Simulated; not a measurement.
# Sn4Ce4Pd4, r2SCAN: a self-consistent calculation at fixed positions

Program: an electronic-structure code (development build), plane waves with its own PAW datasets. The cell is a known structure type with other elements put in, at an estimated volume. It was generated, and needn't be a real material.

## Input

Lengths are in Å, energies in eV and positions fractional. Keys for the starting density, mixing and convergence are left out.

```yaml
crystal:
  lattice:
    - [7.548867, 0.0, 0.0]
    - [0.0, 8.108128, 0.0]
    - [0.0, 0.0, 4.681552]
  atoms:
    - { symbol: Sn, position: [0.82368, 0.91678, 0.7538] }
    - { symbol: Sn, position: [0.17632, 0.08322, 0.2538] }
    - { symbol: Sn, position: [0.67632, 0.41678, 0.2538] }
    - { symbol: Sn, position: [0.32368, 0.58322, 0.7538] }
    - { symbol: Ce, position: [0.4879, 0.1958, 0.75] }
    - { symbol: Ce, position: [0.5121, 0.8042, 0.25] }
    - { symbol: Ce, position: [0.0121, 0.6958, 0.25] }
    - { symbol: Ce, position: [0.9879, 0.3042, 0.75] }
    - { symbol: Pd, position: [0.70944, 0.59097, 0.7573] }
    - { symbol: Pd, position: [0.29056, 0.40903, 0.2573] }
    - { symbol: Pd, position: [0.79056, 0.09097, 0.2573] }
    - { symbol: Pd, position: [0.20944, 0.90903, 0.7573] }
kpoints:
  mp_grid: { grid: [3, 3, 4], shift: [0.5, 0.0, 0.0] }
magnetization:
  spin_polarized: false
scf:
  occupations: { method: fermi_dirac }
  lower_state_search: standard
hamiltonian:
  pseudopotentials: { kind: paw }
  xc: r2scan
basis:
  ecutwfc: 500
```

## Result

- Free energy: -78466.6876 eV per cell, -6538.8906 eV per atom (its zero depends on the PAW datasets)
- Energy extrapolated to zero smearing: -78466.3182 eV per cell
- Valence electrons: 176
- k-points at the start of the run: 12
- Spin: not polarised

Electrons near each atom are the smooth valence density's integral over a sphere (radii in Å: Sn 1.40, Ce 1.40, Pd 1.40). The spheres may overlap, only waves up to 11 Å⁻¹ are summed, and the values aren't ionic charges.

| Atom | Electrons |
|---|---|
| Sn 1 | 12.40 |
| Sn 2 | 12.40 |
| Sn 3 | 12.40 |
| Sn 4 | 12.40 |
| Ce 5 | 9.24 |
| Ce 6 | 9.24 |
| Ce 7 | 9.24 |
| Ce 8 | 9.24 |
| Pd 9 | 17.35 |
| Pd 10 | 17.35 |
| Pd 11 | 17.35 |
| Pd 12 | 17.35 |

Long-wave Fourier components of the smooth valence density, as its integral over the cell times exp(-iG·r), in electrons:

| h k l | d, Å | Re | Im |
|---|---|---|---|
| 1 1 0 | 5.525 | 19.8 | 0.00 |
| 1 -1 0 | 5.525 | 19.8 | 0.00 |
| 0 1 1 | 4.054 | -25.4 | 1.91 |
| 0 1 -1 | 4.054 | 25.4 | 1.91 |
| 0 2 0 | 4.054 | 22.7 | 0.00 |
| 2 0 0 | 3.774 | -46.3 | 0.00 |
| 1 1 1 | 3.572 | 14.4 | -1.28 |
| 1 1 -1 | 3.572 | -14.4 | -1.28 |
| 1 -1 1 | 3.572 | 14.4 | -1.28 |
| 1 -1 -1 | 3.572 | -14.4 | -1.28 |
| 1 2 0 | 3.572 | 16.3 | 0.00 |
| 1 -2 0 | 3.572 | -16.3 | 0.00 |
| 2 1 0 | 3.422 | 2.12 | 0.00 |
| 2 -1 0 | 3.422 | -2.12 | 0.00 |

This state isn't known to be the ground state.
